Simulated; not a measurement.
# Pb4O2F2Cl2Al, PBE: a self-consistent calculation at fixed positions

Program: an electronic-structure code (development build), plane waves with its own PAW datasets. The cell is a crystal's, with a point defect. It was generated, and needn't be a real material.

## Input

Lengths are in Å, energies in eV and positions fractional. Keys for the starting density, mixing and convergence are left out.

```yaml
crystal:
  lattice:
    - [-5.792666, -0.126117, 0.070264]
    - [-0.126117, -5.741769, 0.007096]
    - [-0.013961, 2.863106, 6.509255]
  atoms:
    - { symbol: Pb, position: [0.780599, 0.905835, 0.294911] }
    - { symbol: Pb, position: [0.232921, 0.400498, 0.289401] }
    - { symbol: Pb, position: [0.772676, 0.601491, 0.702837] }
    - { symbol: Pb, position: [0.212181, 0.093651, 0.707331] }
    - { symbol: O, position: [0.009872, 0.238633, 0.497364] }
    - { symbol: O, position: [0.002277, 0.760482, 0.504582] }
    - { symbol: F, position: [0.5127, 0.25559, 0.49867] }
    - { symbol: F, position: [0.511764, 0.752981, 0.494824] }
    - { symbol: Cl, position: [0.761102, 0.263029, 0.00961] }
    - { symbol: Cl, position: [0.223473, 0.7558, 0.994226] }
    - { symbol: Al, position: [0.515891, 0.454553, 0.931829] }
kpoints:
  mp_grid: { grid: [3, 4, 3], shift: [0.5, 0.0, 0.0] }
magnetization:
  spin_polarized: true
scf:
  occupations: { method: methfessel_paxton, width: 0.0404 }
hamiltonian:
  pseudopotentials: { kind: paw }
  xc: pbe
total_charge: 1
basis:
  ecutwfc: 420
```

## Result

- Free energy: -53083.4947 eV per cell, -4825.7722 eV per atom (its zero depends on the PAW datasets)
- Energy extrapolated to zero smearing: -53083.4947 eV per cell
- Valence electrons: 98
- k-points at the start of the run: 19
- Spin: collinear, with every site's spin moment under 0.01 μB

Electrons near each atom are the smooth valence density's integral over a sphere (radii in Å: Pb 1.40, O 0.95, F 0.96, Cl 1.28, Al 1.40). The spheres may overlap, only waves up to 11 Å⁻¹ are summed, and the values aren't ionic charges.

| Atom | Electrons |
|---|---|
| Pb 1 | 11.83 |
| Pb 2 | 11.79 |
| Pb 3 | 11.90 |
| Pb 4 | 11.90 |
| O 5 | 5.57 |
| O 6 | 5.57 |
| F 7 | 6.66 |
| F 8 | 6.66 |
| Cl 9 | 6.34 |
| Cl 10 | 6.22 |
| Al 11 | 2.67 |

Long-wave Fourier components of the smooth valence density, as its integral over the cell times exp(-iG·r), in electrons:

| h k l | d, Å | Re | Im |
|---|---|---|---|
| 0 0 1 | 6.511 | -23.6 | 0.46 |
| 1 0 0 | 5.787 | 5.24 | 0.85 |
| 0 1 0 | 5.254 | -0.70 | -0.27 |
| 0 1 -1 | 5.247 | -1.45 | -0.38 |
| 1 0 1 | 4.378 | 0.15 | -0.53 |
| 1 0 -1 | 4.275 | -0.10 | -1.55 |
| 1 1 0 | 3.990 | -8.84 | 0.26 |
| 1 1 -1 | 3.947 | -14.4 | -0.26 |
| 1 -1 1 | 3.830 | 13.2 | -0.48 |
| 1 -1 0 | 3.797 | 15.0 | -1.34 |
| 0 1 1 | 3.465 | -2.53 | -0.69 |
| 0 1 -2 | 3.459 | -0.24 | -0.02 |
| 0 0 2 | 3.256 | 1.40 | 0.26 |
| 1 1 1 | 3.034 | 34.7 | 0.52 |

This state isn't known to be the ground state.
